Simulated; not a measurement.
# Ag2O4Fe2, r2SCAN: a self-consistent calculation at fixed positions

Program: an electronic-structure code (development build), plane waves with its own PAW datasets. The cell matches entry 4331398 of the Crystallography Open Database, at 1.045 times its volume per atom.

## Input

Lengths are in Å, energies in eV and positions fractional. Keys for the starting density, mixing and convergence are left out.

```yaml
crystal:
  lattice:
    - [1.5418881, 0.89020687, 6.28776396]
    - [-3.0837762, 1.78041374, 12.57552792]
    - [0.0, -1.78042389, 6.28776396]
  atoms:
    - { symbol: Ag, position: [0.0, 0.0, 0.0] }
    - { symbol: Ag, position: [0.0, 0.5, 0.0] }
    - { symbol: O, position: [0.1112, 0.0556, 0.1112] }
    - { symbol: O, position: [0.1112, 0.5556, 0.1112] }
    - { symbol: O, position: [0.8888, 0.4444, 0.8888] }
    - { symbol: O, position: [0.8888, 0.9444, 0.8888] }
    - { symbol: Fe, position: [0.5, 0.25, 0.5] }
    - { symbol: Fe, position: [0.5, 0.75, 0.5] }
kpoints:
  mp_grid: { grid: [7, 4, 7], shift: [0.0, 0.5, 0.0] }
magnetization:
  spin_polarized: true
scf:
  occupations: { method: cold, width: 0.0319 }
hamiltonian:
  pseudopotentials: { kind: paw }
  xc: r2scan
basis:
  ecutwfc: 500
```

## Result

- Free energy: -26452.4010 eV per cell, -3306.5501 eV per atom (its zero depends on the PAW datasets)
- Energy extrapolated to zero smearing: -26452.4010 eV per cell
- Valence electrons: 94
- k-points at the start of the run: 98 (the crystal's symmetry wasn't imposed)
- Spin: collinear
- Total spin moment of the cell: about 0.0 μB

Electrons near each atom are the smooth valence density's integral over a sphere (radii in Å: Ag 1.40, O 0.95, Fe 1.40). The spheres may overlap, only waves up to 11 Å⁻¹ are summed, and the values aren't ionic charges. The spin moments are the program's own, from other spheres that don't overlap.

| Atom | Electrons | Spin moment, μB |
|---|---|---|
| Ag 1 | 18.08 | 0.00 |
| Ag 2 | 18.08 | 0.00 |
| O 3 | 5.71 | -0.10 |
| O 4 | 5.71 | 0.10 |
| O 5 | 5.71 | -0.10 |
| O 6 | 5.71 | 0.10 |
| Fe 7 | 15.53 | -3.93 |
| Fe 8 | 15.53 | 3.93 |

Long-wave Fourier components of the smooth valence density, as its integral over the cell times exp(-iG·r), in electrons:

| h k l | d, Å | Re | Im |
|---|---|---|---|
| 1 2 1 | 6.288 | -6.03 | 0.00 |
| 2 4 2 | 3.144 | 39.8 | 0.00 |
| 0 0 1 | 2.644 | 14.6 | 0.00 |
| 0 2 0 | 2.644 | 14.6 | 0.00 |
| 1 0 0 | 2.644 | 14.6 | 0.00 |
| 1 2 0 | 2.570 | 45.3 | 0.00 |
| 1 0 1 | 2.570 | 45.3 | 0.00 |
| 0 2 1 | 2.570 | 45.3 | 0.00 |
| 1 2 2 | 2.324 | 25.5 | 0.00 |
| 2 2 1 | 2.324 | 25.5 | 0.00 |
| 1 4 1 | 2.324 | 25.5 | 0.00 |
| 2 4 1 | 2.180 | -11.9 | 0.00 |
| 2 2 2 | 2.180 | -11.9 | 0.00 |
| 1 4 2 | 2.180 | -11.9 | 0.00 |

This state isn't known to be the ground state.
